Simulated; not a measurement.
# Li12La4SbBi7, a composed functional: a self-consistent calculation at fixed positions

Program: an electronic-structure code (development build), plane waves with its own PAW datasets. The cell is a crystal's, with a point defect. It was generated, and needn't be a real material.

## Input

Lengths are in Å, energies in eV and positions fractional. Keys for the starting density, mixing and convergence are left out.

```yaml
crystal:
  lattice:
    - [6.88314, 3.957046, -0.028047]
    - [-4.652835, 8.025072, -0.156559]
    - [0.0403, -0.121768, 7.225089]
  atoms:
    - { symbol: Li, position: [0.164485, 0.24741, 0.654437] }
    - { symbol: Li, position: [0.164511, 0.751002, 0.643408] }
    - { symbol: Li, position: [0.666693, 0.005328, 0.645345] }
    - { symbol: Li, position: [0.667359, 0.500919, 0.647318] }
    - { symbol: Li, position: [0.332749, 0.495265, 0.361371] }
    - { symbol: Li, position: [0.330589, 0.000199, 0.351978] }
    - { symbol: Li, position: [0.83593, 0.246969, 0.358668] }
    - { symbol: Li, position: [0.833831, 0.747278, 0.349293] }
    - { symbol: Li, position: [0.998099, 0.002823, 0.503373] }
    - { symbol: Li, position: [0.00025, 0.500372, 0.506173] }
    - { symbol: Li, position: [0.505477, 0.247725, 0.49227] }
    - { symbol: Li, position: [0.496401, 0.751101, 0.503532] }
    - { symbol: La, position: [0.004226, 0.001278, 0.007349] }
    - { symbol: La, position: [0.998424, 0.501846, 0.996834] }
    - { symbol: La, position: [0.499703, 0.254507, 0.994691] }
    - { symbol: La, position: [0.501597, 0.745057, 0.000476] }
    - { symbol: Sb, position: [0.169476, 0.250787, 0.258671] }
    - { symbol: Bi, position: [0.168268, 0.745538, 0.261285] }
    - { symbol: Bi, position: [0.669167, 0.995568, 0.263204] }
    - { symbol: Bi, position: [0.67192, 0.502095, 0.25858] }
    - { symbol: Bi, position: [0.330587, 0.502075, 0.742556] }
    - { symbol: Bi, position: [0.329706, 0.002385, 0.744981] }
    - { symbol: Bi, position: [0.83461, 0.247625, 0.743301] }
    - { symbol: Bi, position: [0.83988, 0.751731, 0.751124] }
kpoints:
  mp_grid: { grid: [3, 2, 3], shift: [0.0, 0.0, 0.0] }
magnetization:
  spin_polarized: false
scf:
  occupations: { method: fermi_dirac }
  lower_state_search: "off"
hamiltonian:
  pseudopotentials: { kind: paw }
  xc: { exchange: { slater: 0.27, rpbe: 0.73 }, correlation: pbe }
basis:
  ecutwfc: 420
```

## Result

- Free energy: -119750.1509 eV per cell, -4989.5896 eV per atom (its zero depends on the PAW datasets)
- Energy extrapolated to zero smearing: -119750.1175 eV per cell
- Valence electrons: 200
- k-points at the start of the run: 10
- Spin: not polarised

Electrons near each atom are the smooth valence density's integral over a sphere (radii in Å: Li 1.40, La 1.40, Sb 1.40, Bi 1.40). The spheres may overlap, only waves up to 11 Å⁻¹ are summed, and the values aren't ionic charges.

| Atom | Electrons |
|---|---|
| Li 1 | 2.86 |
| Li 2 | 2.88 |
| Li 3 | 2.86 |
| Li 4 | 2.83 |
| Li 5 | 2.86 |
| Li 6 | 2.83 |
| Li 7 | 2.84 |
| Li 8 | 2.87 |
| Li 9 | 2.59 |
| Li 10 | 2.59 |
| Li 11 | 2.58 |
| Li 12 | 2.58 |
| La 13 | 8.23 |
| La 14 | 8.23 |
| La 15 | 8.21 |
| La 16 | 8.22 |
| Sb 17 | 13.25 |
| Bi 18 | 13.08 |
| Bi 19 | 13.07 |
| Bi 20 | 13.08 |
| Bi 21 | 13.09 |
| Bi 22 | 13.07 |
| Bi 23 | 13.09 |
| Bi 24 | 13.07 |

Long-wave Fourier components of the smooth valence density, as its integral over the cell times exp(-iG·r), in electrons:

| h k l | d, Å | Re | Im |
|---|---|---|---|
| 0 1 0 | 9.272 | -0.55 | 0.21 |
| 1 0 0 | 7.939 | 1.58 | -0.69 |
| 0 0 1 | 7.222 | 7.28 | 0.07 |
| 1 -1 0 | 6.042 | 0.91 | 0.10 |
| 1 1 0 | 6.019 | -0.28 | 0.23 |
| 0 1 -1 | 5.795 | -1.08 | 0.41 |
| 0 1 1 | 5.605 | -0.23 | 0.64 |
| 1 0 -1 | 5.362 | -0.03 | -0.02 |
| 1 0 1 | 5.323 | 0.54 | 0.50 |
| 1 1 -1 | 4.688 | 0.28 | -1.87 |
| 1 -1 1 | 4.673 | 2.21 | -2.16 |
| 0 2 0 | 4.636 | -0.52 | -1.62 |
| 1 -1 -1 | 4.596 | 0.71 | 0.04 |
| 1 1 1 | 4.562 | -1.33 | 0.72 |

This state isn't known to be the ground state.
